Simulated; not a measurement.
# Al4C3, a composed functional: a self-consistent calculation at fixed positions

Program: an electronic-structure code (development build), plane waves with its own PAW datasets. The cell matches entry 2310414 of the Crystallography Open Database, at 1.032 times its volume per atom.

## Input

Lengths are in Å, energies in eV and positions fractional. Keys for the starting density, mixing and convergence are left out.

```yaml
crystal:
  lattice:
    - [0.0, -1.715655, 2.894937]
    - [0.657653, -1.584593, -2.894937]
    - [8.609449, 0.0, 0.0]
  atoms:
    - { symbol: Al, position: [0.295, 0.59, 0.115] }
    - { symbol: C, position: [0.219, 0.438, 0.343] }
    - { symbol: Al, position: [0.871, 0.742, 0.387] }
    - { symbol: Al, position: [0.704, 0.408, 0.888] }
    - { symbol: C, position: [0.783, 0.566, 0.651] }
    - { symbol: C, position: [0.0, 0.0, 0.0] }
    - { symbol: Al, position: [0.131, 0.262, 0.607] }
kpoints:
  mp_grid: { grid: [4, 4, 1], shift: [0, 0, 0] }
magnetization:
  spin_polarized: false
scf:
  occupations: { method: fermi_dirac }
hamiltonian:
  pseudopotentials: { kind: paw }
  xc:
    exchange: pbe
    correlation: pbe
    exx: { coeff: 0.118, omega: 0.23 }
basis:
  ecutwfc: 420
```

## Result

The hybrid ran on the mesh above. Its free energy and density were then corrected to a 6×6×2 mesh, by adding the change that a PBE run showed between the two meshes.

- Free energy: -2904.2604 eV per cell, -414.8943 eV per atom (its zero depends on the PAW datasets)
- Valence electrons: 24
- k-points at the start of the run: 7
- Spin: not polarised

Electrons near each atom are the smooth valence density's integral over a sphere (radii in Å: Al 1.40, C 1.06). The spheres may overlap, only waves up to 11 Å⁻¹ are summed, and the values aren't ionic charges.

| Atom | Electrons |
|---|---|
| Al 1 | 2.68 |
| C 2 | 4.11 |
| Al 3 | 2.96 |
| Al 4 | 2.59 |
| C 5 | 4.07 |
| C 6 | 3.88 |
| Al 7 | 2.96 |

Long-wave Fourier components of the smooth valence density, as its integral over the cell times exp(-iG·r), in electrons:

| h k l | d, Å | Re | Im |
|---|---|---|---|
| 0 0 1 | 8.387 | -0.71 | -0.18 |
| 0 0 2 | 4.194 | 1.56 | -0.09 |
| 1 0 0 | 2.895 | 3.77 | -0.03 |
| 0 1 1 | 2.895 | 3.77 | 0.03 |
| 1 -1 0 | 2.895 | 3.77 | 0.03 |
| 0 1 0 | 2.839 | -2.77 | 0.05 |
| 1 0 1 | 2.839 | -2.77 | -0.05 |
| 1 -1 -1 | 2.839 | -2.77 | 0.05 |
| 0 0 3 | 2.796 | 7.01 | 0.31 |
| 1 0 -1 | 2.644 | 4.92 | -0.05 |
| 0 1 2 | 2.644 | 4.92 | 0.05 |
| 1 -1 1 | 2.644 | 4.92 | 0.05 |
| 1 0 2 | 2.522 | 4.89 | 0.12 |
| 0 1 -1 | 2.522 | 4.89 | -0.12 |

This state isn't known to be the ground state.
